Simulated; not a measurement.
# O4Ag2Cu2, r2SCAN: a self-consistent calculation at fixed positions

Program: an electronic-structure code (development build), plane waves with its own PAW datasets. The cell matches entry 1509289 of the Crystallography Open Database, at 1.019 times its volume per atom.

## Input

Lengths are in Å, energies in eV and positions fractional. Keys for the starting density, mixing and convergence are left out.

```yaml
crystal:
  lattice:
    - [6.11385663, 0.0, 0.0]
    - [0.0, 2.82648635, 0.0]
    - [1.82494937, 0.0, -5.62095235]
  atoms:
    - { symbol: O, position: [0.1457, 0.0, 0.301] }
    - { symbol: O, position: [0.6457, 0.5, 0.301] }
    - { symbol: O, position: [0.3543, 0.5, 0.699] }
    - { symbol: O, position: [0.8543, 0.0, 0.699] }
    - { symbol: Ag, position: [0.0, 0.0, 0.0] }
    - { symbol: Ag, position: [0.5, 0.5, 0.0] }
    - { symbol: Cu, position: [0.0, 0.5, 0.5] }
    - { symbol: Cu, position: [0.5, 0.0, 0.5] }
kpoints:
  mp_grid: { grid: [3, 6, 3], shift: [0.0, 0.0, 0.5] }
magnetization:
  spin_polarized: true
scf:
  occupations: { method: fermi_dirac }
hamiltonian:
  pseudopotentials: { kind: paw }
  xc: r2scan
basis:
  ecutwfc: 500
```

## Result

- Free energy: -30738.1001 eV per cell, -3842.2625 eV per atom (its zero depends on the PAW datasets)
- Energy extrapolated to zero smearing: -30738.0728 eV per cell
- Valence electrons: 100
- k-points at the start of the run: 20
- Spin: collinear, with every site's spin moment under 0.01 μB

Electrons near each atom are the smooth valence density's integral over a sphere (radii in Å: O 0.95, Ag 1.40, Cu 1.40). The spheres may overlap, only waves up to 11 Å⁻¹ are summed, and the values aren't ionic charges.

| Atom | Electrons |
|---|---|
| O 1 | 5.62 |
| O 2 | 5.62 |
| O 3 | 5.62 |
| O 4 | 5.62 |
| Ag 5 | 17.94 |
| Ag 6 | 17.94 |
| Cu 7 | 19.44 |
| Cu 8 | 19.44 |

Long-wave Fourier components of the smooth valence density, as its integral over the cell times exp(-iG·r), in electrons:

| h k l | d, Å | Re | Im |
|---|---|---|---|
| 0 0 1 | 5.621 | -8.25 | 0.00 |
| 2 0 1 | 2.986 | -18.2 | 0.00 |
| 2 0 0 | 2.908 | 48.6 | 0.00 |
| 0 0 2 | 2.811 | 38.4 | 0.00 |
| 1 1 0 | 2.542 | 5.00 | 0.00 |
| 1 -1 0 | 2.542 | 5.00 | 0.00 |
| 1 1 1 | 2.443 | 33.0 | 0.00 |
| 1 -1 1 | 2.443 | 33.0 | 0.00 |
| 2 0 2 | 2.430 | 58.9 | 0.00 |
| 2 0 -1 | 2.308 | 9.14 | 0.00 |
| 1 1 -1 | 2.207 | 51.2 | 0.00 |
| 1 -1 -1 | 2.207 | 51.2 | 0.00 |
| 1 1 2 | 2.026 | -5.90 | 0.00 |
| 1 -1 2 | 2.026 | -5.90 | 0.00 |

This state isn't known to be the ground state.
